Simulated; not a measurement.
# NdAg2As, PBE: a self-consistent calculation at fixed positions

Program: an electronic-structure code (development build), plane waves with its own PAW datasets. The cell is a known structure type with other elements put in, then strained and with its atoms displaced. It was generated, and needn't be a real material.

## Input

Lengths are in Å, energies in eV and positions fractional. Keys for the starting density, mixing and convergence are left out.

```yaml
crystal:
  lattice:
    - [-0.052389, 3.669564, 3.647161]
    - [3.443239, 0.060544, 3.534228]
    - [3.439943, 3.553334, 0.063841]
  atoms:
    - { symbol: Nd, position: [0.444454, 0.504911, 0.55982] }
    - { symbol: Ag, position: [0.253872, 0.231, 0.258221] }
    - { symbol: Ag, position: [0.745917, 0.850387, 0.654086] }
    - { symbol: As, position: [0.993075, 0.012331, 0.034701] }
kpoints:
  mp_grid: { grid: [4, 5, 5], shift: [0.5, 0.5, 0.5] }
magnetization:
  spin_polarized: false
scf:
  occupations: { method: fermi_dirac }
  lower_state_search: "off"
hamiltonian:
  pseudopotentials: { kind: paw }
  xc: pbe
basis:
  ecutwfc: 420
```

## Result

- Free energy: -27366.9451 eV per cell, -6841.7363 eV per atom (its zero depends on the PAW datasets)
- Energy extrapolated to zero smearing: -27366.6277 eV per cell
- Valence electrons: 67
- k-points at the start of the run: 50
- Spin: not polarised

Electrons near each atom are the smooth valence density's integral over a sphere (radii in Å: Nd 1.40, Ag 1.40, As 1.40). The spheres may overlap, only waves up to 11 Å⁻¹ are summed, and the values aren't ionic charges.

| Atom | Electrons |
|---|---|
| Nd 1 | 11.61 |
| Ag 2 | 18.11 |
| Ag 3 | 18.19 |
| As 4 | 13.89 |

Long-wave Fourier components of the smooth valence density, as its integral over the cell times exp(-iG·r), in electrons:

| h k l | d, Å | Re | Im |
|---|---|---|---|
| 1 0 0 | 4.188 | 2.65 | -2.63 |
| 1 1 1 | 4.106 | 1.87 | -2.45 |
| 0 1 0 | 4.017 | 13.6 | -3.43 |
| 0 0 1 | 4.012 | -5.88 | -1.92 |
| 1 0 1 | 3.578 | -6.57 | -9.35 |
| 1 1 0 | 3.555 | -6.98 | 8.80 |
| 0 1 1 | 3.467 | -10.2 | -6.78 |
| 2 1 1 | 2.586 | 36.2 | 0.15 |
| 1 -1 0 | 2.509 | 32.7 | 7.99 |
| 1 0 -1 | 2.499 | 32.1 | -0.01 |
| 1 1 2 | 2.471 | 31.7 | -0.03 |
| 1 2 1 | 2.466 | 32.1 | -7.80 |
| 0 1 -1 | 2.462 | 27.1 | -5.38 |
| 2 0 1 | 2.192 | 10.6 | -0.34 |

This state isn't known to be the ground state.
